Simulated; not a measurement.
# Ni6P3, r2SCAN: a self-consistent calculation at fixed positions

Program: an electronic-structure code (development build), plane waves with its own PAW datasets. The cell is a known structure type with other elements put in, at an estimated volume. It was generated, and needn't be a real material.

## Input

Lengths are in Å, energies in eV and positions fractional. Keys for the starting density, mixing and convergence are left out.

```yaml
crystal:
  lattice:
    - [2.904002, 5.029876, 0.0]
    - [-2.904002, 5.029876, 0.0]
    - [0.0, 0.0, 3.423036]
  atoms:
    - { symbol: Ni, position: [0.25683, 0.74317, 0.0] }
    - { symbol: Ni, position: [0.74317, 0.0, 0.0] }
    - { symbol: Ni, position: [0.0, 0.25683, 0.0] }
    - { symbol: Ni, position: [0.59461, 0.40539, 0.5] }
    - { symbol: Ni, position: [0.40539, 0.0, 0.5] }
    - { symbol: Ni, position: [0.0, 0.59461, 0.5] }
    - { symbol: P, position: [0.33333, 0.33334, 0.0] }
    - { symbol: P, position: [0.66667, 0.66666, 0.0] }
    - { symbol: P, position: [0.0, 0.0, 0.5] }
kpoints:
  mp_grid: { grid: [4, 4, 5], shift: [0.0, 0.0, 0.5] }
magnetization:
  spin_polarized: false
scf:
  occupations: { method: fermi_dirac }
  lower_state_search: "off"
hamiltonian:
  pseudopotentials: { kind: paw }
  xc: r2scan
basis:
  ecutwfc: 500
```

## Result

- Free energy: -37353.6778 eV per cell, -4150.4086 eV per atom (its zero depends on the PAW datasets)
- Energy extrapolated to zero smearing: -37353.5910 eV per cell
- Valence electrons: 123
- k-points at the start of the run: 12
- Spin: not polarised

Electrons near each atom are the smooth valence density's integral over a sphere (radii in Å: Ni 1.38, P 1.39). The spheres may overlap, only waves up to 11 Å⁻¹ are summed, and the values aren't ionic charges.

| Atom | Electrons |
|---|---|
| Ni 1 | 18.46 |
| Ni 2 | 18.46 |
| Ni 3 | 18.46 |
| Ni 4 | 17.91 |
| Ni 5 | 17.91 |
| Ni 6 | 17.91 |
| P 7 | 5.20 |
| P 8 | 5.20 |
| P 9 | 5.33 |

Long-wave Fourier components of the smooth valence density, as its integral over the cell times exp(-iG·r), in electrons:

| h k l | d, Å | Re | Im |
|---|---|---|---|
| 0 1 0 | 5.030 | 4.14 | 0.00 |
| 1 0 0 | 5.030 | 4.14 | 0.00 |
| 1 1 0 | 5.030 | 4.14 | 0.00 |
| 0 0 1 | 3.423 | 2.27 | 0.00 |
| 1 2 0 | 2.904 | -26.9 | 0.49 |
| 1 -1 0 | 2.904 | -26.9 | 0.49 |
| 2 1 0 | 2.904 | -26.9 | -0.49 |
| 0 1 1 | 2.830 | 17.7 | 0.00 |
| 0 1 -1 | 2.830 | 17.7 | 0.00 |
| 1 0 1 | 2.830 | 17.7 | 0.00 |
| 1 0 -1 | 2.830 | 17.7 | 0.00 |
| 1 1 1 | 2.830 | 17.7 | 0.00 |
| 1 1 -1 | 2.830 | 17.7 | 0.00 |
| 0 2 0 | 2.515 | 9.29 | 0.00 |

This state isn't known to be the ground state.
